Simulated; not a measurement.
# Mg4Sb3Sr2, r2SCAN: a self-consistent calculation at fixed positions

Program: an electronic-structure code (development build), plane waves with its own PAW datasets. The cell is a crystal's, with a point defect. It was generated, and needn't be a real material.

## Input

Lengths are in Å, energies in eV and positions fractional. Keys for the starting density, mixing and convergence are left out.

```yaml
crystal:
  lattice:
    - [7.186893, 4.10907, -0.075355]
    - [-2.457509, 4.216247, -0.078731]
    - [4.825014, -0.203419, 7.812481]
  atoms:
    - { symbol: Mg, position: [0.386355, 0.253107, 0.61381] }
    - { symbol: Mg, position: [0.870241, 0.800582, 0.600717] }
    - { symbol: Mg, position: [0.148317, 0.177257, 0.346294] }
    - { symbol: Mg, position: [0.621528, 0.62366, 0.392607] }
    - { symbol: Sb, position: [0.039625, 0.639902, 0.267396] }
    - { symbol: Sb, position: [0.542904, 0.071395, 0.244334] }
    - { symbol: Sb, position: [0.958499, 0.425675, 0.744454] }
    - { symbol: Sr, position: [0.014058, 0.960451, 0.985008] }
    - { symbol: Sr, position: [0.525589, 0.517644, 0.978721] }
kpoints:
  mp_grid: { grid: [3, 4, 3], shift: [0.5, 0.0, 0.5] }
magnetization:
  spin_polarized: false
scf:
  occupations: { method: fermi_dirac }
  lower_state_search: "off"
hamiltonian:
  pseudopotentials: { kind: paw }
  xc: r2scan
basis:
  ecutwfc: 500
```

## Result

- Free energy: -34318.0345 eV per cell, -3813.1149 eV per atom (its zero depends on the PAW datasets)
- Energy extrapolated to zero smearing: -34317.9933 eV per cell
- Valence electrons: 105
- k-points at the start of the run: 19
- Spin: not polarised

Electrons near each atom are the smooth valence density's integral over a sphere (radii in Å: Mg 1.40, Sb 1.40, Sr 1.40). The spheres may overlap, only waves up to 11 Å⁻¹ are summed, and the values aren't ionic charges.

| Atom | Electrons |
|---|---|
| Mg 1 | 8.74 |
| Mg 2 | 8.86 |
| Mg 3 | 8.83 |
| Mg 4 | 8.73 |
| Sb 5 | 13.30 |
| Sb 6 | 13.24 |
| Sb 7 | 13.24 |
| Sr 8 | 7.97 |
| Sr 9 | 7.98 |

Long-wave Fourier components of the smooth valence density, as its integral over the cell times exp(-iG·r), in electrons:

| h k l | d, Å | Re | Im |
|---|---|---|---|
| 0 0 1 | 7.807 | -11.5 | -13.5 |
| 1 0 0 | 7.370 | 11.5 | 4.07 |
| 1 0 1 | 7.258 | -5.40 | 11.0 |
| 0 1 -1 | 4.700 | -5.41 | 13.1 |
| 0 1 0 | 4.613 | -7.56 | -0.93 |
| 1 0 -1 | 4.443 | 4.86 | -10.4 |
| 1 0 2 | 4.369 | -10.9 | 3.50 |
| 1 -1 1 | 4.219 | -11.0 | 11.4 |
| 1 1 0 | 4.186 | -21.9 | 7.55 |
| 2 0 1 | 4.139 | -26.1 | -10.8 |
| 0 0 2 | 3.903 | -18.3 | 3.13 |
| 1 1 -1 | 3.749 | 14.8 | -4.32 |
| 1 -1 2 | 3.741 | 33.3 | 6.44 |
| 2 0 0 | 3.685 | 37.0 | -7.63 |

This state isn't known to be the ground state.
